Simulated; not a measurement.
# S4Nb2Na2N4Al4, r2SCAN: a self-consistent calculation at fixed positions

Program: an electronic-structure code (development build), plane waves with its own PAW datasets. The cell is a stack of two films. It was generated, and needn't be a real material.

## Input

Lengths are in Å, energies in eV and positions fractional. Keys for the starting density, mixing and convergence are left out.

```yaml
crystal:
  lattice:
    - [3.348023, 0.008553, -0.004664]
    - [1.681415, 2.888215, -0.012525]
    - [-0.037592, -0.094863, 26.839229]
  atoms:
    - { symbol: S, position: [0.541953, 0.098819, 0.209005] }
    - { symbol: S, position: [0.737779, 0.480694, 0.499753] }
    - { symbol: S, position: [0.415897, 0.172149, 0.331597] }
    - { symbol: S, position: [0.747111, 0.440111, 0.032637] }
    - { symbol: Nb, position: [0.1009, 0.751479, 0.267975] }
    - { symbol: Nb, position: [0.061513, 0.800002, 0.569484] }
    - { symbol: Na, position: [0.153056, 0.830275, 0.123461] }
    - { symbol: Na, position: [0.196169, 0.783367, 0.414113] }
    - { symbol: "N", position: [0.612476, 0.447193, 0.650961] }
    - { symbol: "N", position: [0.600012, 0.494769, 0.838134] }
    - { symbol: "N", position: [0.307979, 0.120274, 0.743927] }
    - { symbol: "N", position: [0.263246, 0.153975, 0.924548] }
    - { symbol: Al, position: [0.591858, 0.514496, 0.764915] }
    - { symbol: Al, position: [0.594634, 0.500613, 0.947321] }
    - { symbol: Al, position: [0.252612, 0.036915, 0.671773] }
    - { symbol: Al, position: [0.321479, 0.089417, 0.86217] }
kpoints:
  mp_grid: { grid: [6, 6, 1], shift: [0.5, 0.5, 0.5] }
magnetization:
  spin_polarized: false
scf:
  occupations: { method: fermi_dirac }
  lower_state_search: "off"
hamiltonian:
  pseudopotentials: { kind: paw }
  xc: r2scan
basis:
  ecutwfc: 500
```

## Result

- Free energy: -19443.9649 eV per cell, -1215.2478 eV per atom (its zero depends on the PAW datasets)
- Energy extrapolated to zero smearing: -19443.9114 eV per cell
- Valence electrons: 100
- k-points at the start of the run: 18
- Spin: not polarised

Electrons near each atom are the smooth valence density's integral over a sphere (radii in Å: S 1.32, Nb 1.40, Na 1.40, N 1.02, Al 1.40). The spheres may overlap, only waves up to 11 Å⁻¹ are summed, and the values aren't ionic charges.

| Atom | Electrons |
|---|---|
| S 1 | 5.59 |
| S 2 | 5.31 |
| S 3 | 5.47 |
| S 4 | 5.15 |
| Nb 5 | 11.43 |
| Nb 6 | 10.96 |
| Na 7 | 8.21 |
| Na 8 | 8.26 |
| N 9 | 4.90 |
| N 10 | 5.02 |
| N 11 | 5.03 |
| N 12 | 5.15 |
| Al 13 | 2.80 |
| Al 14 | 2.46 |
| Al 15 | 2.95 |
| Al 16 | 3.44 |

Long-wave Fourier components of the smooth valence density, as its integral over the cell times exp(-iG·r), in electrons:

| h k l | d, Å | Re | Im |
|---|---|---|---|
| 0 0 1 | 26.839 | -8.39 | -6.10 |
| 0 0 2 | 13.419 | -5.09 | -1.98 |
| 0 0 3 | 8.946 | -1.81 | 11.5 |
| 0 0 4 | 6.710 | 0.66 | -6.61 |
| 0 0 5 | 5.368 | -2.33 | -0.74 |
| 0 0 6 | 4.473 | -13.8 | 2.25 |
| 0 0 7 | 3.834 | 11.9 | 8.85 |
| 0 0 8 | 3.355 | 1.80 | -8.24 |
| 0 0 9 | 2.982 | 0.82 | -2.12 |
| 1 1 0 | 2.902 | 18.8 | 2.51 |
| 1 0 0 | 2.889 | 4.37 | -16.4 |
| 1 1 -1 | 2.887 | -19.1 | -0.76 |
| 0 1 0 | 2.884 | 2.84 | 13.1 |
| 1 1 1 | 2.883 | 5.59 | -13.5 |

This state isn't known to be the ground state.
